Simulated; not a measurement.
# Nb3CsO10Sr2, r2SCAN +U: a self-consistent calculation at fixed positions

Program: an electronic-structure code (development build), plane waves with its own PAW datasets. The cell is strained, with displaced atoms. It was generated, and needn't be a real material.

## Input

Lengths are in Å, energies in eV and positions fractional. Keys for the starting density, mixing and convergence are left out.

```yaml
crystal:
  lattice:
    - [3.92829732, -0.00253895, 0.00425352]
    - [-0.00253895, 3.93006803, 0.01047297]
    - [0.0167781, 0.04131084, 15.44627385]
  atoms:
    - { symbol: Nb, position: [0.99319168, 0.97944624, 0.28508389] }
    - { symbol: Nb, position: [0.98978047, 0.00887821, 0.71936635] }
    - { symbol: Cs, position: [0.51640348, 0.54143744, 0.5041447] }
    - { symbol: Nb, position: [0.00070845, 0.97815648, 0.99352225] }
    - { symbol: O, position: [0.01875635, 0.04697065, 0.11850564] }
    - { symbol: O, position: [0.99025052, 0.9863751, 0.87651518] }
    - { symbol: O, position: [0.01962569, 0.50435037, 0.99796536] }
    - { symbol: O, position: [0.48567345, 0.97347242, 0.00418544] }
    - { symbol: Sr, position: [0.48930592, 0.4944704, 0.14789238] }
    - { symbol: Sr, position: [0.49289097, 0.4951248, 0.85592421] }
    - { symbol: O, position: [0.00738742, 0.01785746, 0.39642036] }
    - { symbol: O, position: [0.01595076, 0.03305154, 0.61073688] }
    - { symbol: O, position: [0.00479164, 0.46973252, 0.24476823] }
    - { symbol: O, position: [0.52293348, 0.98061946, 0.25465712] }
    - { symbol: O, position: [0.99569294, 0.51486938, 0.73913214] }
    - { symbol: O, position: [0.51243796, 0.03573664, 0.73987172] }
kpoints:
  mp_grid: { grid: [5, 5, 2], shift: [0.5, 0.5, 0.5] }
magnetization:
  spin_polarized: false
scf:
  occupations: { method: methfessel_paxton, width: 0.0898 }
  lower_state_search: "off"
hamiltonian:
  pseudopotentials: { kind: paw }
  xc: r2scan
  hubbard: { projectors: atomic, sites: [{ species: Nb, l: d, u_eff: 1.56 }] }
basis:
  ecutwfc: 500
```

## Result

- Free energy: -32188.7635 eV per cell, -2011.7977 eV per atom (its zero depends on the PAW datasets)
- Energy extrapolated to zero smearing: -32188.7635 eV per cell
- Valence electrons: 128
- k-points at the start of the run: 25
- Spin: not polarised

Electrons near each atom are the smooth valence density's integral over a sphere (radii in Å: Nb 1.40, Cs 1.40, O 0.95, Sr 1.40). The spheres may overlap, only waves up to 11 Å⁻¹ are summed, and the values aren't ionic charges.

| Atom | Electrons |
|---|---|
| Nb 1 | 12.17 |
| Nb 2 | 12.57 |
| Cs 3 | 6.68 |
| Nb 4 | 12.61 |
| O 5 | 5.75 |
| O 6 | 5.86 |
| O 7 | 5.85 |
| O 8 | 5.84 |
| Sr 9 | 8.08 |
| Sr 10 | 8.03 |
| O 11 | 5.79 |
| O 12 | 5.86 |
| O 13 | 5.78 |
| O 14 | 5.81 |
| O 15 | 5.82 |
| O 16 | 5.83 |

Eigenvalues of the Hubbard occupation matrices (for one spin):

- Nb 1 4d: 0.40 0.50 0.51 0.56 0.60
- Nb 2 4d: 0.42 0.52 0.52 0.59 0.63
- Nb 4 4d: 0.46 0.51 0.52 0.62 0.65

Long-wave Fourier components of the smooth valence density, as the integral over the cell of the density times exp(-iG·r), in electrons:

| h k l | d, Å | Re | Im |
|---|---|---|---|
| 0 0 1 | 15.446 | 21.1 | 0.89 |
| 0 0 2 | 7.723 | -14.9 | -0.75 |
| 0 0 3 | 5.149 | 12.6 | 0.83 |
| 0 1 0 | 3.930 | 28.7 | -0.22 |
| 1 0 0 | 3.928 | 29.3 | -0.36 |
| 0 0 4 | 3.861 | 24.3 | 3.49 |
| 0 1 1 | 3.813 | 1.56 | 1.56 |
| 1 0 1 | 3.809 | 1.06 | -1.05 |
| 1 0 -1 | 3.805 | 2.46 | -2.68 |
| 0 1 -1 | 3.804 | 0.18 | 0.67 |
| 0 1 2 | 3.510 | -7.73 | 4.76 |
| 1 0 2 | 3.505 | -5.92 | -1.79 |
| 1 0 -2 | 3.498 | -3.49 | -3.41 |
| 0 1 -2 | 3.495 | -1.44 | 1.59 |

This state isn't known to be the ground state.
